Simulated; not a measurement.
# MgTl, PBE with spin-orbit coupling: a self-consistent calculation at fixed positions

Program: an electronic-structure code (development build), plane waves with its own PAW datasets. The cell is strained, with displaced atoms. It was generated, and needn't be a real material.

## Input

Lengths are in Å, energies in eV and positions fractional. Keys for the starting density, mixing and convergence are left out.

```yaml
crystal:
  lattice:
    - [3.58781, -0.007332, 0.003184]
    - [-0.007332, 3.562248, 0.135446]
    - [0.003184, 0.135446, 3.483022]
  atoms:
    - { symbol: Mg, position: [0.004178, 0.980438, 0.011189] }
    - { symbol: Tl, position: [0.516388, 0.490139, 0.481664] }
kpoints:
  mp_grid: { grid: [5, 5, 5], shift: [0.5, 0.5, 0.0] }
magnetization:
  noncollinear: true
  spin_orbit: true
scf:
  occupations: { method: fermi_dirac }
hamiltonian:
  pseudopotentials: { kind: paw_fr }
  xc: pbe
basis:
  ecutwfc: 420
```

## Result

- Free energy: -13403.8907 eV per cell, -6701.9454 eV per atom (its zero depends on the PAW datasets)
- Energy extrapolated to zero smearing: -13403.8822 eV per cell
- Valence electrons: 23
- k-points at the start of the run: 63
- Spin: spinor wavefunctions, with every site's spin moment under 0.01 μB

Electrons near each atom are the smooth valence density's integral over a sphere (radii in Å: Mg 1.40, Tl 1.40). The spheres may overlap, only waves up to 11 Å⁻¹ are summed, and the values aren't ionic charges.

| Atom | Electrons |
|---|---|
| Mg 1 | 8.87 |
| Tl 2 | 11.44 |

Long-wave Fourier components of the smooth valence density, as its integral over the cell times exp(-iG·r), in electrons:

| h k l | d, Å | Re | Im |
|---|---|---|---|
| 1 0 0 | 3.588 | -0.57 | 0.65 |
| 0 1 0 | 3.554 | -0.62 | 0.43 |
| 0 0 1 | 3.475 | -0.48 | -1.46 |
| 0 1 1 | 2.586 | 12.2 | 1.36 |
| 1 -1 0 | 2.530 | 11.9 | -1.88 |
| 1 1 0 | 2.520 | 12.0 | 0.40 |
| 1 0 1 | 2.499 | 11.9 | -0.56 |
| 1 0 -1 | 2.494 | 11.8 | -0.89 |
| 0 1 -1 | 2.395 | 11.3 | 0.94 |
| 1 -1 -1 | 2.099 | 1.96 | 0.67 |
| 1 1 1 | 2.096 | 1.84 | -0.15 |
| 1 -1 1 | 1.996 | 1.89 | -1.07 |
| 1 1 -1 | 1.988 | 2.00 | 1.53 |
| 2 0 0 | 1.794 | 8.27 | -0.89 |

This state isn't known to be the ground state.
